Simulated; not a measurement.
# Pt2Cu6YCo5, PBE: a self-consistent calculation at fixed positions

Program: an electronic-structure code (development build), plane waves with its own PAW datasets. The cell is a stack of two films. It was generated, and needn't be a real material.

## Input

Lengths are in Å, energies in eV and positions fractional. Keys for the starting density, mixing and convergence are left out.

```yaml
crystal:
  lattice:
    - [5.153123, -0.141553, -0.133736]
    - [-0.107152, 3.825696, -0.007589]
    - [-0.258479, -0.019376, 10.323571]
  atoms:
    - { symbol: Pt, position: [0.243537, 0.075641, 0.067752] }
    - { symbol: Pt, position: [0.729003, 0.080764, 0.331874] }
    - { symbol: Cu, position: [0.480891, 0.592195, 0.190405] }
    - { symbol: Cu, position: [0.979226, 0.598239, 0.463931] }
    - { symbol: Cu, position: [0.981399, 0.593779, 0.198163] }
    - { symbol: Cu, position: [0.486408, 0.585369, 0.464934] }
    - { symbol: Cu, position: [0.74065, 0.08576, 0.065069] }
    - { symbol: Cu, position: [0.236515, 0.095086, 0.328382] }
    - { symbol: "Y", position: [0.002626, 0.042532, 0.727361] }
    - { symbol: Co, position: [0.742116, 0.541379, 0.946055] }
    - { symbol: Co, position: [0.242413, 0.527221, 0.945416] }
    - { symbol: Co, position: [0.496588, 0.539438, 0.726517] }
    - { symbol: Co, position: [0.506784, 0.039379, 0.870391] }
    - { symbol: Co, position: [0.501057, 0.032304, 0.576495] }
kpoints:
  mp_grid: { grid: [4, 5, 2], shift: [0.5, 0.5, 0.0] }
magnetization:
  spin_polarized: false
scf:
  occupations: { method: fermi_dirac }
  lower_state_search: "off"
hamiltonian:
  pseudopotentials: { kind: paw }
  xc: pbe
basis:
  ecutwfc: 420
```

## Result

- Free energy: -94272.7252 eV per cell, -6733.7661 eV per atom (its zero depends on the PAW datasets)
- Energy extrapolated to zero smearing: -94272.3763 eV per cell
- Valence electrons: 246
- k-points at the start of the run: 20
- Spin: not polarised

Electrons near each atom are the smooth valence density's integral over a sphere (radii in Å: Pt 1.40, Cu 1.40, Y 1.40, Co 1.39). The spheres may overlap, only waves up to 11 Å⁻¹ are summed, and the values aren't ionic charges.

| Atom | Electrons |
|---|---|
| Pt 1 | 17.36 |
| Pt 2 | 17.01 |
| Cu 3 | 18.71 |
| Cu 4 | 18.39 |
| Cu 5 | 18.66 |
| Cu 6 | 18.95 |
| Cu 7 | 19.05 |
| Cu 8 | 18.61 |
| Y 9 | 8.78 |
| Co 10 | 16.86 |
| Co 11 | 17.16 |
| Co 12 | 16.63 |
| Co 13 | 17.03 |
| Co 14 | 16.80 |

Long-wave Fourier components of the smooth valence density, as its integral over the cell times exp(-iG·r), in electrons:

| h k l | d, Å | Re | Im |
|---|---|---|---|
| 0 0 1 | 10.313 | 16.0 | -31.6 |
| 0 0 2 | 5.157 | 18.2 | 11.3 |
| 1 0 0 | 5.142 | -38.5 | 0.95 |
| 1 0 -1 | 4.699 | 4.73 | 27.4 |
| 1 0 1 | 4.511 | 1.83 | -21.6 |
| 0 1 0 | 3.821 | -10.6 | 6.93 |
| 1 0 -2 | 3.738 | -4.43 | 4.44 |
| 0 1 -1 | 3.590 | -0.75 | -10.0 |
| 0 1 1 | 3.576 | 2.17 | -11.5 |
| 1 0 2 | 3.551 | 2.12 | 6.87 |
| 0 0 3 | 3.438 | -4.45 | -0.92 |
| 1 -1 0 | 3.152 | -5.33 | -1.55 |
| 0 1 -2 | 3.079 | -9.94 | 6.69 |
| 0 1 2 | 3.061 | -2.26 | -2.24 |

This state isn't known to be the ground state.
